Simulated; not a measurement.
# Cu2, r2SCAN: a self-consistent calculation at fixed positions

Program: an electronic-structure code (development build), plane waves with its own PAW datasets. The cell is a known structure type with other elements put in, at an estimated volume. It was generated, and needn't be a real material.

## Input

Lengths are in Å, energies in eV and positions fractional. Keys for the starting density, mixing and convergence are left out.

```yaml
crystal:
  lattice:
    - [2.986029, 0.0, 0.0]
    - [1.49301, 2.585978, 0.0]
    - [0.0, 0.0, 4.847893]
  atoms:
    - { symbol: Cu, position: [0.66666, 0.66667, 0.25], spin: 1.0 }
    - { symbol: Cu, position: [0.33333, 0.33333, 0.75], spin: 1.0 }
kpoints:
  mp_grid: { grid: [7, 7, 4], shift: [0.0, 0.0, 0.0] }
magnetization:
  spin_polarized: true
scf:
  occupations: { method: cold, width: 0.1763 }
hamiltonian:
  pseudopotentials: { kind: paw }
  xc: r2scan
basis:
  ecutwfc: 500
```

## Result

- Free energy: -13260.7756 eV per cell, -6630.3878 eV per atom (its zero depends on the PAW datasets)
- Energy extrapolated to zero smearing: -13260.7757 eV per cell
- Valence electrons: 38
- k-points at the start of the run: 24
- Spin: collinear, with every site's spin moment under 0.01 μB

Electrons near each atom are the smooth valence density's integral over a sphere (radii in Å: Cu 1.40). The spheres may overlap, only waves up to 11 Å⁻¹ are summed, and the values aren't ionic charges.

| Atom | Electrons |
|---|---|
| Cu 1 | 18.01 |
| Cu 2 | 18.01 |

Long-wave Fourier components of the smooth valence density, as its integral over the cell times exp(-iG·r), in electrons:

| h k l | d, Å | Re | Im |
|---|---|---|---|
| 1 0 0 | 2.586 | -13.5 | 0.00 |
| 0 1 0 | 2.586 | -13.5 | 0.00 |
| 1 1 0 | 2.586 | -13.5 | 0.00 |
| 0 0 2 | 2.424 | -26.0 | 0.00 |
| 1 0 1 | 2.282 | 21.7 | 0.00 |
| 1 0 -1 | 2.282 | -21.7 | 0.00 |
| 0 1 1 | 2.282 | 21.7 | 0.00 |
| 0 1 -1 | 2.282 | -21.7 | 0.00 |
| 1 1 1 | 2.282 | -21.7 | 0.00 |
| 1 1 -1 | 2.282 | 21.7 | 0.00 |
| 0 1 2 | 1.768 | 10.3 | 0.00 |
| 0 1 -2 | 1.768 | 10.3 | 0.00 |
| 1 0 2 | 1.768 | 10.3 | 0.00 |
| 1 0 -2 | 1.768 | 10.3 | 0.00 |

This state isn't known to be the ground state.
